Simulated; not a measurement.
# Ni2Sb2Mn2, a composed functional: a self-consistent calculation at fixed positions

Program: an electronic-structure code (development build), plane waves with its own PAW datasets. The cell is strained, with displaced atoms. It was generated, and needn't be a real material.

## Input

Lengths are in Å, energies in eV and positions fractional. Keys for the starting density, mixing and convergence are left out.

```yaml
crystal:
  lattice:
    - [-2.919948, 5.803675, 2.905334]
    - [2.927493, -0.005403, 2.923686]
    - [2.921841, 2.90266, 0.000248]
  atoms:
    - { symbol: Ni, position: [0.123774, 0.382517, 0.265173] }
    - { symbol: Ni, position: [0.61455, 0.873932, 0.251201] }
    - { symbol: Sb, position: [0.262353, 0.760943, 0.492197] }
    - { symbol: Sb, position: [0.744706, 0.238489, 0.514261] }
    - { symbol: Mn, position: [0.004837, 0.009217, 0.988351] }
    - { symbol: Mn, position: [0.505418, 0.499108, 0.001029] }
kpoints:
  mp_grid: { grid: [3, 5, 5], shift: [0.5, 0.5, 0.0] }
magnetization:
  spin_polarized: false
scf:
  occupations: { method: fermi_dirac }
  lower_state_search: "off"
hamiltonian:
  pseudopotentials: { kind: paw }
  xc: { exchange: r2scan, correlation: pbesol }
basis:
  ecutwfc: 500
```

## Result

- Free energy: -32528.7441 eV per cell, -5421.4574 eV per atom (its zero depends on the PAW datasets)
- Energy extrapolated to zero smearing: -32528.5373 eV per cell
- Valence electrons: 96
- k-points at the start of the run: 38
- Spin: not polarised

Electrons near each atom are the smooth valence density's integral over a sphere (radii in Å: Ni 1.38, Sb 1.40, Mn 1.40). The spheres may overlap, only waves up to 11 Å⁻¹ are summed, and the values aren't ionic charges.

| Atom | Electrons |
|---|---|
| Ni 1 | 18.04 |
| Ni 2 | 18.19 |
| Sb 3 | 13.35 |
| Sb 4 | 13.33 |
| Mn 5 | 14.39 |
| Mn 6 | 14.50 |

Long-wave Fourier components of the smooth valence density, as its integral over the cell times exp(-iG·r), in electrons:

| h k l | d, Å | Re | Im |
|---|---|---|---|
| 1 0 0 | 6.719 | -2.13 | -0.64 |
| 0 1 0 | 3.525 | 0.84 | -0.15 |
| 0 1 1 | 3.524 | 1.54 | 1.53 |
| 1 0 1 | 3.507 | -1.77 | 2.50 |
| 1 -1 0 | 3.374 | 1.20 | 29.1 |
| 1 1 1 | 3.365 | 3.90 | 28.8 |
| 0 0 1 | 3.365 | 1.40 | -27.6 |
| 2 0 0 | 3.360 | 5.08 | -29.2 |
| 1 -1 -1 | 2.923 | 11.0 | -3.80 |
| 1 1 0 | 2.919 | 10.7 | -1.98 |
| 2 0 1 | 2.904 | 10.8 | -2.33 |
| 2 -1 0 | 2.677 | 1.27 | 0.12 |
| 1 0 -1 | 2.676 | 1.65 | -0.50 |
| 2 1 1 | 2.669 | 4.13 | -2.26 |

This state isn't known to be the ground state.
